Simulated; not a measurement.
# In2Rb2S4, r2SCAN: a self-consistent calculation at fixed positions

Program: an electronic-structure code (development build), plane waves with its own PAW datasets. The cell is a known structure type with other elements put in, at an estimated volume. It was generated, and needn't be a real material.

## Input

Lengths are in Å, energies in eV and positions fractional. Keys for the starting density, mixing and convergence are left out.

```yaml
crystal:
  lattice:
    - [-4.079521, 4.079521, 3.459131]
    - [4.079521, -4.079521, 3.459131]
    - [4.079521, 4.079521, -3.459131]
  atoms:
    - { symbol: In, position: [0.75, 0.25, 0.5] }
    - { symbol: In, position: [0.25, 0.75, 0.5] }
    - { symbol: Rb, position: [0.25, 0.25, 0.0] }
    - { symbol: Rb, position: [0.75, 0.75, 0.0] }
    - { symbol: S, position: [0.6714, 0.1714, 0.8428] }
    - { symbol: S, position: [0.1714, 0.3286, 0.5] }
    - { symbol: S, position: [0.3286, 0.8286, 0.1572] }
    - { symbol: S, position: [0.8286, 0.6714, 0.5] }
kpoints:
  mp_grid: { grid: [4, 4, 3], shift: [0.0, 0.0, 0.5] }
magnetization:
  spin_polarized: false
scf:
  occupations: { method: fermi_dirac, width: 0.0188 }
  lower_state_search: "off"
hamiltonian:
  pseudopotentials: { kind: paw }
  xc: r2scan
basis:
  ecutwfc: 500
```

## Result

- Free energy: -21411.5202 eV per cell, -2676.4400 eV per atom (its zero depends on the PAW datasets)
- Energy extrapolated to zero smearing: -21411.5202 eV per cell
- Valence electrons: 68
- k-points at the start of the run: 17
- Spin: not polarised

Electrons near each atom are the smooth valence density's integral over a sphere (radii in Å: In 1.40, Rb 1.40, S 1.32). The spheres may overlap, only waves up to 11 Å⁻¹ are summed, and the values aren't ionic charges.

| Atom | Electrons |
|---|---|
| In 1 | 11.29 |
| In 2 | 11.29 |
| Rb 3 | 7.47 |
| Rb 4 | 7.47 |
| S 5 | 5.23 |
| S 6 | 5.23 |
| S 7 | 5.23 |
| S 8 | 5.23 |

Long-wave Fourier components of the smooth valence density, as the integral over the cell of the density times exp(-iG·r), in electrons:

| h k l | d, Å | Re | Im |
|---|---|---|---|
| 0 0 1 | 5.769 | -12.1 | 0.00 |
| 1 -1 0 | 5.769 | -12.1 | 0.00 |
| 1 -1 1 | 4.080 | 21.2 | 0.00 |
| 1 -1 -1 | 4.080 | 21.2 | 0.00 |
| 1 1 -1 | 3.459 | -13.1 | 0.00 |
| 0 1 1 | 3.227 | 8.83 | 0.00 |
| 0 1 -2 | 3.227 | -8.83 | 0.00 |
| 1 0 1 | 3.227 | -8.83 | 0.00 |
| 1 0 -2 | 3.227 | 8.83 | 0.00 |
| 1 -2 0 | 3.227 | -8.83 | 0.00 |
| 1 -2 1 | 3.227 | 8.83 | 0.00 |
| 2 -1 0 | 3.227 | 8.83 | 0.00 |
| 2 -1 -1 | 3.227 | -8.83 | 0.00 |
| 0 2 -1 | 2.967 | 4.29 | 0.00 |

This state isn't known to be the ground state.
